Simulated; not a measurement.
# Si2ErCr2, r2SCAN +U: a self-consistent calculation at fixed positions

Program: an electronic-structure code (development build), plane waves with its own PAW datasets. The cell is a known structure type with other elements put in, at an estimated volume. It was generated, and needn't be a real material.

## Input

Lengths are in Å, energies in eV and positions fractional. Keys for the starting density, mixing and convergence are left out.

```yaml
crystal:
  lattice:
    - [0.0, 4.0557279, 0.0]
    - [4.0557279, 0.0, 0.0]
    - [2.02786446, 2.02786446, -4.90780985]
  atoms:
    - { symbol: Si, position: [0.384, 0.384, 0.232] }
    - { symbol: Si, position: [0.616, 0.616, 0.768] }
    - { symbol: Er, position: [0.0, 0.0, 0.0] }
    - { symbol: Cr, position: [0.75, 0.25, 0.5] }
    - { symbol: Cr, position: [0.25, 0.75, 0.5] }
kpoints:
  mp_grid: { grid: [5, 5, 4], shift: [0.5, 0.5, 0.5] }
magnetization:
  spin_polarized: false
scf:
  occupations: { method: fermi_dirac, width: 0.0454 }
hamiltonian:
  pseudopotentials: { kind: paw }
  xc: r2scan
  hubbard:
    projectors: atomic
    sites:
      - { species: Cr, l: d, u_eff: 1.57 }
      - { species: Er, l: f, u_eff: 7.4 }
basis:
  ecutwfc: 500
```

## Result

- Free energy: -20135.9449 eV per cell, -4027.1890 eV per atom (its zero depends on the PAW datasets)
- Energy extrapolated to zero smearing: -20135.9326 eV per cell
- Valence electrons: 58
- k-points at the start of the run: 30
- Spin: not polarised

Electrons near each atom are the smooth valence density's integral over a sphere (radii in Å: Si 1.40, Er 1.40, Cr 1.40). The spheres may overlap, only waves up to 11 Å⁻¹ are summed, and the values aren't ionic charges.

| Atom | Electrons |
|---|---|
| Si 1 | 3.87 |
| Si 2 | 3.87 |
| Er 3 | 20.13 |
| Cr 4 | 13.58 |
| Cr 5 | 13.58 |

Eigenvalues of the Hubbard occupation matrices (for one spin):

- Er 3 4f: 0.00 0.98 0.98 0.99 0.99 0.99 1.00
- Cr 4 3d: 0.45 0.58 0.59 0.75 0.81
- Cr 5 3d: 0.45 0.58 0.59 0.75 0.81

Long-wave Fourier components of the smooth valence density, as its integral over the cell times exp(-iG·r), in electrons:

| h k l | d, Å | Re | Im |
|---|---|---|---|
| 0 0 1 | 4.908 | -4.80 | 0.00 |
| 0 1 0 | 3.748 | 13.9 | 0.00 |
| 0 1 1 | 3.748 | 13.9 | 0.00 |
| 1 0 0 | 3.748 | 13.9 | 0.00 |
| 1 0 1 | 3.748 | 13.9 | 0.00 |
| 1 1 1 | 2.868 | -2.06 | 0.00 |
| 1 -1 0 | 2.868 | -2.07 | 0.00 |
| 0 1 2 | 2.546 | 13.8 | 0.00 |
| 0 1 -1 | 2.546 | 13.8 | 0.00 |
| 1 0 2 | 2.546 | 13.8 | 0.00 |
| 1 0 -1 | 2.546 | 13.8 | 0.00 |
| 1 1 0 | 2.476 | 29.0 | 0.00 |
| 1 1 2 | 2.476 | 29.0 | 0.00 |
| 1 -1 1 | 2.476 | 29.0 | 0.00 |

This state isn't known to be the ground state.
